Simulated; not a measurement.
# O2Ba4H4Bi4, a composed functional: a self-consistent calculation at fixed positions

Program: an electronic-structure code (development build), plane waves with its own PAW datasets. The cell is a known structure type with other elements put in, then strained and with its atoms displaced. It was generated, and needn't be a real material.

## Input

Lengths are in Å, energies in eV and positions fractional. Keys for the starting density, mixing and convergence are left out.

```yaml
crystal:
  lattice:
    - [2.28002, 3.954609, -0.002118]
    - [-2.282474, 3.956026, -0.001313]
    - [-0.003369, -0.00829, 19.161444]
  atoms:
    - { symbol: O, position: [0.363746, 0.332832, 0.744679] }
    - { symbol: O, position: [0.658151, 0.657191, 0.252351] }
    - { symbol: Ba, position: [0.012118, 0.018045, 0.003194] }
    - { symbol: Ba, position: [0.016786, 0.944936, 0.492856] }
    - { symbol: H, position: [0.408791, 0.286823, 0.653199] }
    - { symbol: H, position: [0.634163, 0.680836, 0.152236] }
    - { symbol: H, position: [0.358355, 0.311804, 0.846531] }
    - { symbol: H, position: [0.614814, 0.706902, 0.341959] }
    - { symbol: Bi, position: [0.344234, 0.319479, 0.383374] }
    - { symbol: Bi, position: [0.665638, 0.633772, 0.88345] }
    - { symbol: Bi, position: [0.316678, 0.327668, 0.132272] }
    - { symbol: Bi, position: [0.59367, 0.732597, 0.624231] }
    - { symbol: Ba, position: [0.006784, 0.01696, 0.242868] }
    - { symbol: Ba, position: [0.915821, 0.051869, 0.761264] }
kpoints:
  mp_grid: { grid: [5, 5, 1], shift: [0.0, 0.0, 0.0] }
magnetization:
  spin_polarized: false
scf:
  occupations: { method: fermi_dirac }
  lower_state_search: "off"
hamiltonian:
  pseudopotentials: { kind: paw }
  xc: { exchange: { b88: 0.12, slater: 0.88 }, correlation: pbe }
basis:
  ecutwfc: 420
```

## Result

- Free energy: -72314.1968 eV per cell, -5165.2998 eV per atom (its zero depends on the PAW datasets)
- Energy extrapolated to zero smearing: -72314.0255 eV per cell
- Valence electrons: 116
- k-points at the start of the run: 13
- Spin: not polarised

Electrons near each atom are the smooth valence density's integral over a sphere (radii in Å: O 0.95, Ba 1.40, H 0.66, Bi 1.40). The spheres may overlap, only waves up to 11 Å⁻¹ are summed, and the values aren't ionic charges.

| Atom | Electrons |
|---|---|
| O 1 | 5.47 |
| O 2 | 5.43 |
| Ba 3 | 7.35 |
| Ba 4 | 7.38 |
| H 5 | 0.43 |
| H 6 | 0.41 |
| H 7 | 0.41 |
| H 8 | 0.40 |
| Bi 9 | 12.83 |
| Bi 10 | 12.84 |
| Bi 11 | 12.84 |
| Bi 12 | 12.76 |
| Ba 13 | 7.42 |
| Ba 14 | 7.50 |

Long-wave Fourier components of the smooth valence density, as its integral over the cell times exp(-iG·r), in electrons:

| h k l | d, Å | Re | Im |
|---|---|---|---|
| 0 0 1 | 19.161 | 0.34 | -1.18 |
| 0 0 2 | 9.581 | -11.4 | 0.57 |
| 0 0 3 | 6.387 | -3.05 | 0.15 |
| 0 0 4 | 4.790 | -11.7 | 6.89 |
| 1 1 0 | 3.955 | -4.01 | -1.29 |
| 0 1 0 | 3.953 | -3.31 | -1.79 |
| 1 0 0 | 3.951 | -11.7 | -1.41 |
| 1 1 -1 | 3.874 | -9.34 | -6.85 |
| 1 1 1 | 3.873 | 12.0 | -1.41 |
| 0 1 -1 | 3.872 | 8.98 | -3.86 |
| 0 1 1 | 3.872 | -15.8 | -2.17 |
| 1 0 -1 | 3.870 | 19.1 | 6.88 |
| 1 0 1 | 3.869 | -10.6 | -1.18 |
| 0 0 5 | 3.832 | 3.54 | -0.28 |

This state isn't known to be the ground state.
